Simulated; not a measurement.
# Se8Sm4Co2K2, r2SCAN: a self-consistent calculation at fixed positions

Program: an electronic-structure code (development build), plane waves with its own PAW datasets. The cell is a known structure type with other elements put in, at an estimated volume. It was generated, and needn't be a real material.

## Input

Lengths are in Å, energies in eV and positions fractional. Keys for the starting density, mixing and convergence are left out.

```yaml
crystal:
  lattice:
    - [4.148695, 0.0, 0.0]
    - [2.074348, -7.018369, 0.0]
    - [0.0, 0.0, -14.262648]
  atoms:
    - { symbol: Se, position: [0.26364, 0.47272, 0.38732] }
    - { symbol: Se, position: [0.73636, 0.52728, 0.88732] }
    - { symbol: Se, position: [0.73636, 0.52728, 0.61268] }
    - { symbol: Se, position: [0.26364, 0.47272, 0.11268] }
    - { symbol: Sm, position: [0.3658, 0.2684, 0.93746] }
    - { symbol: Sm, position: [0.6342, 0.7316, 0.43746] }
    - { symbol: Sm, position: [0.6342, 0.7316, 0.06254] }
    - { symbol: Sm, position: [0.3658, 0.2684, 0.56254] }
    - { symbol: Se, position: [0.43168, 0.13664, 0.75] }
    - { symbol: Se, position: [0.56832, 0.86336, 0.25] }
    - { symbol: Se, position: [0.0, 0.0, 0.0] }
    - { symbol: Se, position: [0.0, 0.0, 0.5] }
    - { symbol: Co, position: [0.83785, 0.3243, 0.75] }
    - { symbol: Co, position: [0.16215, 0.6757, 0.25] }
    - { symbol: K, position: [0.10861, 0.78278, 0.75] }
    - { symbol: K, position: [0.89139, 0.21722, 0.25] }
kpoints:
  mp_grid: { grid: [5, 3, 2], shift: [0.0, 0.0, 0.0] }
magnetization:
  spin_polarized: false
scf:
  occupations: { method: fermi_dirac }
  lower_state_search: standard
hamiltonian:
  pseudopotentials: { kind: paw }
  xc: r2scan
basis:
  ecutwfc: 500
```

## Result

- Free energy: -90209.8679 eV per cell, -5638.1167 eV per atom (its zero depends on the PAW datasets)
- Energy extrapolated to zero smearing: -90209.3814 eV per cell
- Valence electrons: 244
- k-points at the start of the run: 16
- Spin: not polarised

Electrons near each atom are the smooth valence density's integral over a sphere (radii in Å: Se 1.40, Sm 1.40, Co 1.39, K 1.40). The spheres may overlap, only waves up to 11 Å⁻¹ are summed, and the values aren't ionic charges.

| Atom | Electrons |
|---|---|
| Se 1 | 15.20 |
| Se 2 | 15.20 |
| Se 3 | 15.20 |
| Se 4 | 15.20 |
| Sm 5 | 13.66 |
| Sm 6 | 13.66 |
| Sm 7 | 13.66 |
| Sm 8 | 13.66 |
| Se 9 | 15.18 |
| Se 10 | 15.18 |
| Se 11 | 15.14 |
| Se 12 | 15.14 |
| Co 13 | 16.52 |
| Co 14 | 16.52 |
| K 15 | 7.82 |
| K 16 | 7.82 |

Long-wave Fourier components of the smooth valence density, as its integral over the cell times exp(-iG·r), in electrons:

| h k l | d, Å | Re | Im |
|---|---|---|---|
| 0 0 2 | 7.131 | 1.00 | 0.00 |
| 0 1 0 | 7.018 | -27.0 | 0.00 |
| 0 1 1 | 6.297 | 49.2 | 0.00 |
| 0 1 -1 | 6.297 | -49.2 | 0.00 |
| 0 1 2 | 5.002 | 7.94 | 0.00 |
| 0 1 -2 | 5.002 | 7.94 | 0.00 |
| 1 0 0 | 3.979 | -6.10 | 0.00 |
| 1 1 0 | 3.979 | -6.10 | 0.00 |
| 0 1 3 | 3.936 | -0.17 | 0.00 |
| 0 1 -3 | 3.936 | 0.17 | 0.00 |
| 1 0 1 | 3.832 | -26.1 | 0.00 |
| 1 0 -1 | 3.832 | 26.1 | 0.00 |
| 1 1 1 | 3.832 | 26.1 | 0.00 |
| 1 1 -1 | 3.832 | -26.1 | 0.00 |

This state isn't known to be the ground state.
